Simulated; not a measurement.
# Pr2Ni4Si4, PBE: a self-consistent calculation at fixed positions

Program: an electronic-structure code (development build), plane waves with its own PAW datasets. The cell is disordered. It was generated, and needn't be a real material.

## Input

Lengths are in Å, energies in eV and positions fractional. Keys for the starting density, mixing and convergence are left out.

```yaml
crystal:
  lattice:
    - [5.623653, -0.084648, -0.289368]
    - [0.782692, 5.291658, -0.23669]
    - [0.398873, -0.02644, 5.995462]
  atoms:
    - { symbol: Pr, position: [0.995557, 0.240225, 0.49777] }
    - { symbol: Pr, position: [0.284153, 0.783545, 0.915283] }
    - { symbol: Ni, position: [0.307637, 0.290508, 0.113055] }
    - { symbol: Ni, position: [0.80617, 0.659265, 0.8079] }
    - { symbol: Ni, position: [0.979189, 0.73483, 0.306792] }
    - { symbol: Ni, position: [0.65779, 0.505521, 0.178967] }
    - { symbol: Si, position: [0.48629, 0.308508, 0.474957] }
    - { symbol: Si, position: [0.9355, 0.220518, 0.967012] }
    - { symbol: Si, position: [0.668857, 0.022319, 0.162792] }
    - { symbol: Si, position: [0.630664, 0.083277, 0.770711] }
kpoints:
  mp_grid: { grid: [3, 4, 3], shift: [0.0, 0.0, 0.0] }
magnetization:
  spin_polarized: false
scf:
  occupations: { method: fermi_dirac }
  lower_state_search: "off"
hamiltonian:
  pseudopotentials: { kind: paw }
  xc: pbe
basis:
  ecutwfc: 420
```

## Result

- Free energy: -39771.0103 eV per cell, -3977.1010 eV per atom (its zero depends on the PAW datasets)
- Energy extrapolated to zero smearing: -39770.5920 eV per cell
- Valence electrons: 114
- k-points at the start of the run: 19
- Spin: not polarised

Electrons near each atom are the smooth valence density's integral over a sphere (radii in Å: Pr 1.40, Ni 1.38, Si 1.40). The spheres may overlap, only waves up to 11 Å⁻¹ are summed, and the values aren't ionic charges.

| Atom | Electrons |
|---|---|
| Pr 1 | 10.58 |
| Pr 2 | 10.49 |
| Ni 3 | 17.82 |
| Ni 4 | 17.53 |
| Ni 5 | 17.46 |
| Ni 6 | 17.83 |
| Si 7 | 3.55 |
| Si 8 | 3.82 |
| Si 9 | 3.72 |
| Si 10 | 3.71 |

Long-wave Fourier components of the smooth valence density, as its integral over the cell times exp(-iG·r), in electrons:

| h k l | d, Å | Re | Im |
|---|---|---|---|
| 0 0 1 | 6.003 | 20.4 | -20.4 |
| 1 0 0 | 5.580 | 11.5 | 12.0 |
| 0 1 0 | 5.302 | -23.6 | 7.64 |
| 1 1 0 | 4.130 | -14.6 | 0.23 |
| 1 0 1 | 4.130 | -23.1 | -4.82 |
| 0 1 -1 | 4.058 | 1.46 | -8.59 |
| 1 0 -1 | 4.046 | -11.7 | -6.86 |
| 0 1 1 | 3.895 | -18.5 | 12.9 |
| 1 -1 0 | 3.610 | 23.5 | -31.0 |
| 1 1 -1 | 3.430 | -16.8 | 3.40 |
| 1 1 1 | 3.376 | 6.91 | -8.57 |
| 1 -1 1 | 3.151 | -3.72 | -20.9 |
| 1 -1 -1 | 3.039 | 23.8 | 4.02 |
| 0 0 2 | 3.002 | -18.1 | -0.89 |

This state isn't known to be the ground state.
